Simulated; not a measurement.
# Se8Ag4Yb4, PBE: a self-consistent calculation at fixed positions

Program: an electronic-structure code (development build), plane waves with its own PAW datasets. The cell is a known structure type with other elements put in, then strained and with its atoms displaced. It was generated, and needn't be a real material.

## Input

Lengths are in Å, energies in eV and positions fractional. Keys for the starting density, mixing and convergence are left out.

```yaml
crystal:
  lattice:
    - [6.811781, -0.063654, -0.023714]
    - [-0.070884, 7.474642, -0.207076]
    - [-0.953394, -0.186696, 6.962421]
  atoms:
    - { symbol: Se, position: [0.598584, 0.26818, 0.995763] }
    - { symbol: Se, position: [0.419459, 0.776688, 0.482945] }
    - { symbol: Se, position: [0.408374, 0.738655, 0.02315] }
    - { symbol: Se, position: [0.597933, 0.243692, 0.505962] }
    - { symbol: Se, position: [0.088073, 0.394494, 0.283643] }
    - { symbol: Se, position: [0.908006, 0.887941, 0.222668] }
    - { symbol: Se, position: [0.884161, 0.617745, 0.722127] }
    - { symbol: Se, position: [0.102625, 0.093766, 0.770558] }
    - { symbol: Ag, position: [0.064875, 0.691989, 0.04748] }
    - { symbol: Ag, position: [0.920591, 0.161993, 0.412327] }
    - { symbol: Ag, position: [0.912509, 0.328362, 0.955728] }
    - { symbol: Ag, position: [0.071322, 0.851315, 0.530467] }
    - { symbol: Yb, position: [0.320971, 0.036238, 0.196365] }
    - { symbol: Yb, position: [0.665612, 0.544347, 0.270927] }
    - { symbol: Yb, position: [0.658163, 0.971503, 0.781558] }
    - { symbol: Yb, position: [0.291822, 0.444486, 0.692444] }
kpoints:
  mp_grid: { grid: [3, 3, 3], shift: [0.0, 0.5, 0.5] }
magnetization:
  spin_polarized: false
scf:
  occupations: { method: fermi_dirac }
  lower_state_search: "off"
hamiltonian:
  pseudopotentials: { kind: paw }
  xc: pbe
basis:
  ecutwfc: 420
```

## Result

- Free energy: -129306.5636 eV per cell, -8081.6602 eV per atom (its zero depends on the PAW datasets)
- Energy extrapolated to zero smearing: -129306.1979 eV per cell
- Valence electrons: 300
- k-points at the start of the run: 14
- Spin: not polarised

Electrons near each atom are the smooth valence density's integral over a sphere (radii in Å: Se 1.40, Ag 1.40, Yb 1.40). The spheres may overlap, only waves up to 11 Å⁻¹ are summed, and the values aren't ionic charges.

| Atom | Electrons |
|---|---|
| Se 1 | 15.40 |
| Se 2 | 15.16 |
| Se 3 | 15.28 |
| Se 4 | 15.15 |
| Se 5 | 15.23 |
| Se 6 | 15.52 |
| Se 7 | 15.06 |
| Se 8 | 15.17 |
| Ag 9 | 18.45 |
| Ag 10 | 18.42 |
| Ag 11 | 18.39 |
| Ag 12 | 18.41 |
| Yb 13 | 22.03 |
| Yb 14 | 22.00 |
| Yb 15 | 22.00 |
| Yb 16 | 21.90 |

Long-wave Fourier components of the smooth valence density, as its integral over the cell times exp(-iG·r), in electrons:

| h k l | d, Å | Re | Im |
|---|---|---|---|
| 0 1 0 | 7.465 | 7.71 | -0.33 |
| 0 0 1 | 6.951 | 1.05 | -9.14 |
| 1 0 0 | 6.744 | 21.8 | 2.48 |
| 0 1 -1 | 5.235 | -14.0 | 0.58 |
| 1 0 -1 | 5.219 | -1.20 | 5.78 |
| 1 -1 0 | 5.071 | -16.5 | -5.15 |
| 0 1 1 | 4.951 | -1.60 | 2.39 |
| 1 1 0 | 4.940 | 17.2 | -4.37 |
| 1 0 1 | 4.533 | -1.00 | 1.51 |
| 1 1 -1 | 4.321 | 23.5 | 7.27 |
| 1 -1 -1 | 4.235 | 4.03 | -5.83 |
| 1 -1 1 | 3.971 | -55.3 | -10.9 |
| 1 1 1 | 3.785 | -57.3 | -17.8 |
| 0 2 0 | 3.732 | -3.70 | 8.35 |

This state isn't known to be the ground state.
